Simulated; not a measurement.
# VCa7F16, PBE +U: a self-consistent calculation at fixed positions

Program: an electronic-structure code (development build), plane waves with its own PAW datasets. The cell is a crystal's, with a point defect. It was generated, and needn't be a real material.

## Input

Lengths are in Å, energies in eV and positions fractional. Keys for the starting density, mixing and convergence are left out.

```yaml
crystal:
  lattice:
    - [0.0, 5.51973208, 5.51973208]
    - [5.51973208, 0.0, 5.51973208]
    - [5.51973208, 5.51973208, 0.0]
  atoms:
    - { symbol: V, position: [0.0, 0.0, 0.0], spin: 3.0 }
    - { symbol: Ca, position: [0.0, 0.0, 0.5] }
    - { symbol: Ca, position: [0.0, 0.5, 0.0] }
    - { symbol: Ca, position: [0.0, 0.5, 0.5] }
    - { symbol: Ca, position: [0.5, 0.0, 0.0] }
    - { symbol: Ca, position: [0.5, 0.0, 0.5] }
    - { symbol: Ca, position: [0.5, 0.5, 0.0] }
    - { symbol: Ca, position: [0.5, 0.5, 0.5] }
    - { symbol: F, position: [0.124836853, 0.124836853, 0.124836853] }
    - { symbol: F, position: [0.124836853, 0.124836853, 0.625489441] }
    - { symbol: F, position: [0.124836853, 0.625489441, 0.124836853] }
    - { symbol: F, position: [0.125, 0.625, 0.625] }
    - { symbol: F, position: [0.625489441, 0.124836853, 0.124836853] }
    - { symbol: F, position: [0.625, 0.125, 0.625] }
    - { symbol: F, position: [0.625, 0.625, 0.125] }
    - { symbol: F, position: [0.625, 0.625, 0.625] }
    - { symbol: F, position: [0.375, 0.375, 0.375] }
    - { symbol: F, position: [0.375, 0.375, 0.875] }
    - { symbol: F, position: [0.375, 0.875, 0.375] }
    - { symbol: F, position: [0.374510559, 0.875163147, 0.875163147] }
    - { symbol: F, position: [0.875, 0.375, 0.375] }
    - { symbol: F, position: [0.875163147, 0.374510559, 0.875163147] }
    - { symbol: F, position: [0.875163147, 0.875163147, 0.374510559] }
    - { symbol: F, position: [0.875163147, 0.875163147, 0.875163147] }
kpoints:
  mp_grid: { grid: [3, 3, 3], shift: [0.0, 0.0, 0.0] }
magnetization:
  spin_polarized: true
scf:
  occupations: { method: fermi_dirac, width: 0.0837 }
hamiltonian:
  pseudopotentials: { kind: paw }
  xc: pbe
  hubbard:
    projectors: all-electron-ortho-atomic
    sites: [{ species: V, l: d, u_eff: 5.79 }]
basis:
  ecutwfc: 420
```

## Result

- Free energy: -28607.4414 eV per cell, -1191.9767 eV per atom (its zero depends on the PAW datasets)
- Energy extrapolated to zero smearing: -28607.4414 eV per cell
- Valence electrons: 195
- k-points at the start of the run: 14 (the crystal's symmetry wasn't imposed)
- Spin: collinear
- Total spin moment of the cell: about 3.0 μB

Electrons near each atom are the smooth valence density's integral over a sphere (radii in Å: V 1.40, Ca 1.40, F 0.96). The spheres may overlap, only waves up to 11 Å⁻¹ are summed, and the values aren't ionic charges. The spin moments are the program's own, from other spheres that don't overlap.

| Atom | Electrons | Spin moment, μB |
|---|---|---|
| V 1 | 11.44 | 2.53 |
| Ca 2 | 8.47 | 0.00 |
| Ca 3 | 8.47 | 0.00 |
| Ca 4 | 8.47 | 0.00 |
| Ca 5 | 8.47 | 0.00 |
| Ca 6 | 8.47 | 0.00 |
| Ca 7 | 8.47 | 0.00 |
| Ca 8 | 8.47 | 0.00 |
| F 9 | 6.72 | 0.00 |
| F 10 | 6.72 | 0.00 |
| F 11 | 6.73 | 0.01 |
| F 12 | 6.73 | 0.00 |
| F 13 | 6.72 | 0.00 |
| F 14 | 6.73 | 0.00 |
| F 15 | 6.73 | 0.00 |
| F 16 | 6.73 | 0.00 |
| F 17 | 6.73 | 0.00 |
| F 18 | 6.73 | 0.00 |
| F 19 | 6.73 | 0.00 |
| F 20 | 6.72 | 0.00 |
| F 21 | 6.73 | 0.00 |
| F 22 | 6.73 | 0.01 |
| F 23 | 6.72 | 0.00 |
| F 24 | 6.72 | 0.00 |

Eigenvalues of the Hubbard occupation matrices (spin up; spin down):

- V 1 3d: 0.05 0.05 1.00 1.00 1.00; 0.01 0.01 0.04 0.04 0.04

Long-wave Fourier components of the smooth valence density, as its integral over the cell times exp(-iG·r), in electrons:

| h k l | d, Å | Re | Im |
|---|---|---|---|
| 0 0 1 | 6.374 | 3.01 | 0.00 |
| 0 1 0 | 6.374 | 2.98 | 0.00 |
| 1 0 0 | 6.374 | 3.01 | 0.00 |
| 1 1 1 | 6.374 | 3.01 | 0.00 |
| 0 1 1 | 5.520 | 3.04 | 0.00 |
| 1 0 1 | 5.520 | 3.04 | 0.00 |
| 1 1 0 | 5.520 | 3.04 | 0.00 |
| 0 1 -1 | 3.903 | 2.77 | 0.00 |
| 1 0 -1 | 3.903 | 2.81 | 0.00 |
| 1 1 2 | 3.903 | 2.81 | 0.00 |
| 1 2 1 | 3.903 | 2.77 | 0.00 |
| 1 -1 0 | 3.903 | 2.77 | 0.00 |
| 2 1 1 | 3.903 | 2.81 | 0.00 |
| 0 1 2 | 3.329 | 2.77 | 0.00 |

This state isn't known to be the ground state.
